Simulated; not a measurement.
# S3In, r2SCAN: a self-consistent calculation at fixed positions

Program: an electronic-structure code (development build), plane waves with its own PAW datasets. The cell is a known structure type with other elements put in, at an estimated volume. It was generated, and needn't be a real material.

## Input

Lengths are in Å, energies in eV and positions fractional. Keys for the starting density, mixing and convergence are left out.

```yaml
crystal:
  lattice:
    - [3.395088, 0.0, 0.0]
    - [-1.697544, 2.940234, 0.0]
    - [0.0, 0.0, 8.314302]
  atoms:
    - { symbol: S, position: [0.0, 0.0, 0.0] }
    - { symbol: S, position: [0.33333, 0.66667, 0.33333] }
    - { symbol: S, position: [0.66667, 0.33333, 0.66667] }
    - { symbol: In, position: [0.0, 0.0, 0.5] }
kpoints:
  mp_grid: { grid: [6, 6, 2], shift: [0.0, 0.0, 0.0] }
magnetization:
  spin_polarized: false
scf:
  occupations: { method: fermi_dirac }
  lower_state_search: "off"
hamiltonian:
  pseudopotentials: { kind: paw }
  xc: r2scan
basis:
  ecutwfc: 500
```

## Result

- Free energy: -8326.5982 eV per cell, -2081.6496 eV per atom (its zero depends on the PAW datasets)
- Energy extrapolated to zero smearing: -8326.5157 eV per cell
- Valence electrons: 31
- k-points at the start of the run: 14
- Spin: not polarised

Electrons near each atom are the smooth valence density's integral over a sphere (radii in Å: S 1.32, In 1.40). The spheres may overlap, only waves up to 11 Å⁻¹ are summed, and the values aren't ionic charges.

| Atom | Electrons |
|---|---|
| S 1 | 4.69 |
| S 2 | 5.46 |
| S 3 | 5.46 |
| In 4 | 12.02 |

Long-wave Fourier components of the smooth valence density, as its integral over the cell times exp(-iG·r), in electrons:

| h k l | d, Å | Re | Im |
|---|---|---|---|
| 0 0 1 | 8.314 | -11.9 | 0.00 |
| 0 0 2 | 4.157 | 9.32 | 0.00 |
| 0 1 0 | 2.940 | 7.26 | 0.00 |
| 1 0 0 | 2.940 | 7.26 | 0.00 |
| 1 -1 0 | 2.940 | 7.26 | 0.00 |
| 0 1 1 | 2.772 | -0.39 | 0.00 |
| 0 1 -1 | 2.772 | -7.14 | 0.00 |
| 1 0 1 | 2.772 | -7.14 | 0.00 |
| 1 0 -1 | 2.772 | -0.39 | 0.00 |
| 1 -1 1 | 2.772 | -0.39 | 0.00 |
| 1 -1 -1 | 2.772 | -7.14 | 0.00 |
| 0 0 3 | 2.771 | -0.46 | 0.00 |
| 0 1 2 | 2.401 | 5.79 | 0.00 |
| 0 1 -2 | 2.401 | 10.8 | 0.00 |

This state isn't known to be the ground state.
